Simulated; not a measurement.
# SSm, a composed functional: a self-consistent calculation at fixed positions

Program: an electronic-structure code (development build), plane waves with its own PAW datasets. The cell is a known structure type with other elements put in, at an estimated volume. It was generated, and needn't be a real material.

## Input

Lengths are in Å, energies in eV and positions fractional. Keys for the starting density, mixing and convergence are left out.

```yaml
crystal:
  lattice:
    - [0.0, 2.822724, 2.822724]
    - [2.822724, 0.0, 2.822724]
    - [2.822724, 2.822724, 0.0]
  atoms:
    - { symbol: S, position: [0.5, 0.5, 0.5] }
    - { symbol: Sm, position: [0.0, 0.0, 0.0] }
kpoints:
  mp_grid: { grid: [6, 6, 6], shift: [0.0, 0.0, 0.0] }
magnetization:
  spin_polarized: false
scf:
  occupations: { method: fermi_dirac }
  lower_state_search: "off"
hamiltonian:
  pseudopotentials: { kind: paw }
  xc: { exchange: rpbe, correlation: pbe }
basis:
  ecutwfc: 420
```

## Result

- Free energy: -9160.3641 eV per cell, -4580.1821 eV per atom (its zero depends on the PAW datasets)
- Energy extrapolated to zero smearing: -9159.9918 eV per cell
- Valence electrons: 22
- k-points at the start of the run: 16
- Spin: not polarised

Electrons near each atom are the smooth valence density's integral over a sphere (radii in Å: S 1.32, Sm 1.40). The spheres may overlap, only waves up to 11 Å⁻¹ are summed, and the values aren't ionic charges.

| Atom | Electrons |
|---|---|
| S 1 | 5.48 |
| Sm 2 | 13.76 |

Long-wave Fourier components of the smooth valence density, as its integral over the cell times exp(-iG·r), in electrons:

| h k l | d, Å | Re | Im |
|---|---|---|---|
| 0 0 1 | 3.259 | 6.33 | 0.00 |
| 0 1 0 | 3.259 | 6.33 | 0.00 |
| 1 0 0 | 3.259 | 6.33 | 0.00 |
| 1 1 1 | 3.259 | 6.33 | 0.00 |
| 0 1 1 | 2.823 | 10.5 | 0.00 |
| 1 0 1 | 2.823 | 10.5 | 0.00 |
| 1 1 0 | 2.823 | 10.5 | 0.00 |
| 0 1 -1 | 1.996 | 5.87 | 0.00 |
| 1 0 -1 | 1.996 | 5.87 | 0.00 |
| 1 1 2 | 1.996 | 5.87 | 0.00 |
| 1 2 1 | 1.996 | 5.87 | 0.00 |
| 1 -1 0 | 1.996 | 5.87 | 0.00 |
| 2 1 1 | 1.996 | 5.87 | 0.00 |
| 1 1 -1 | 1.702 | 3.47 | 0.00 |

This state isn't known to be the ground state.
